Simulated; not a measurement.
# CoN6C6H3, r2SCAN: a self-consistent calculation at fixed positions

Program: an electronic-structure code (development build), plane waves with its own PAW datasets. The cell matches entry 4124086 of the Crystallography Open Database, at 1.033 times its volume per atom.

## Input

Lengths are in Å, energies in eV and positions fractional. Keys for the starting density, mixing and convergence are left out.

```yaml
crystal:
  lattice:
    - [6.481853, 0.0, 0.0]
    - [-3.240926, 5.61345, 0.0]
    - [0.0, 0.0, 5.781193]
  atoms:
    - { symbol: Co, position: [0.0, 0.0, 0.0] }
    - { symbol: "N", position: [0.37647, 0.0, 0.32137] }
    - { symbol: "N", position: [0.0, 0.37647, 0.32137] }
    - { symbol: "N", position: [0.62353, 0.62353, 0.32137] }
    - { symbol: "N", position: [0.0, 0.62353, 0.67863] }
    - { symbol: "N", position: [0.62353, 0.0, 0.67863] }
    - { symbol: "N", position: [0.37647, 0.37647, 0.67863] }
    - { symbol: C, position: [0.23758, 0.0, 0.19419] }
    - { symbol: C, position: [0.0, 0.23758, 0.19419] }
    - { symbol: C, position: [0.76242, 0.76242, 0.19419] }
    - { symbol: C, position: [0.0, 0.76242, 0.80581] }
    - { symbol: C, position: [0.76242, 0.0, 0.80581] }
    - { symbol: C, position: [0.23758, 0.23758, 0.80581] }
    - { symbol: H, position: [0.5, 0.0, 0.5] }
    - { symbol: H, position: [0.0, 0.5, 0.5] }
    - { symbol: H, position: [0.5, 0.5, 0.5] }
kpoints:
  mp_grid: { grid: [3, 3, 3], shift: [0.0, 0.0, 0.5] }
magnetization:
  spin_polarized: false
scf:
  occupations: { method: fermi_dirac }
  lower_state_search: "off"
hamiltonian:
  pseudopotentials: { kind: paw }
  xc: r2scan
basis:
  ecutwfc: 500
```

## Result

- Free energy: -8993.3455 eV per cell, -562.0841 eV per atom (its zero depends on the PAW datasets)
- Energy extrapolated to zero smearing: -8993.3455 eV per cell
- Valence electrons: 74
- k-points at the start of the run: 7
- Spin: not polarised

Electrons near each atom are the smooth valence density's integral over a sphere (radii in Å: Co 1.39, N 1.02, C 1.06, H 0.66). The spheres may overlap, only waves up to 11 Å⁻¹ are summed, and the values aren't ionic charges.

| Atom | Electrons |
|---|---|
| Co 1 | 18.23 |
| N 2 | 5.39 |
| N 3 | 5.39 |
| N 4 | 5.39 |
| N 5 | 5.39 |
| N 6 | 5.39 |
| N 7 | 5.39 |
| C 8 | 4.60 |
| C 9 | 4.60 |
| C 10 | 4.60 |
| C 11 | 4.60 |
| C 12 | 4.60 |
| C 13 | 4.60 |
| H 14 | 0.66 |
| H 15 | 0.66 |
| H 16 | 0.66 |

Long-wave Fourier components of the smooth valence density, as its integral over the cell times exp(-iG·r), in electrons:

| h k l | d, Å | Re | Im |
|---|---|---|---|
| 0 0 1 | 5.781 | 8.34 | 0.00 |
| 0 1 0 | 5.613 | 18.4 | 0.00 |
| 1 0 0 | 5.613 | 18.4 | 0.00 |
| 1 -1 0 | 5.613 | 18.4 | 0.00 |
| 0 1 1 | 4.027 | 18.5 | 0.00 |
| 0 1 -1 | 4.027 | 18.5 | 0.00 |
| 1 0 1 | 4.027 | 18.5 | 0.00 |
| 1 0 -1 | 4.027 | 18.5 | 0.00 |
| 1 -1 1 | 4.027 | 18.5 | 0.00 |
| 1 -1 -1 | 4.027 | 18.5 | 0.00 |
| 1 1 0 | 3.241 | -1.47 | 0.00 |
| 1 -2 0 | 3.241 | -1.47 | 0.00 |
| 2 -1 0 | 3.241 | -1.47 | 0.00 |
| 0 0 2 | 2.891 | -8.24 | 0.00 |

This state isn't known to be the ground state.
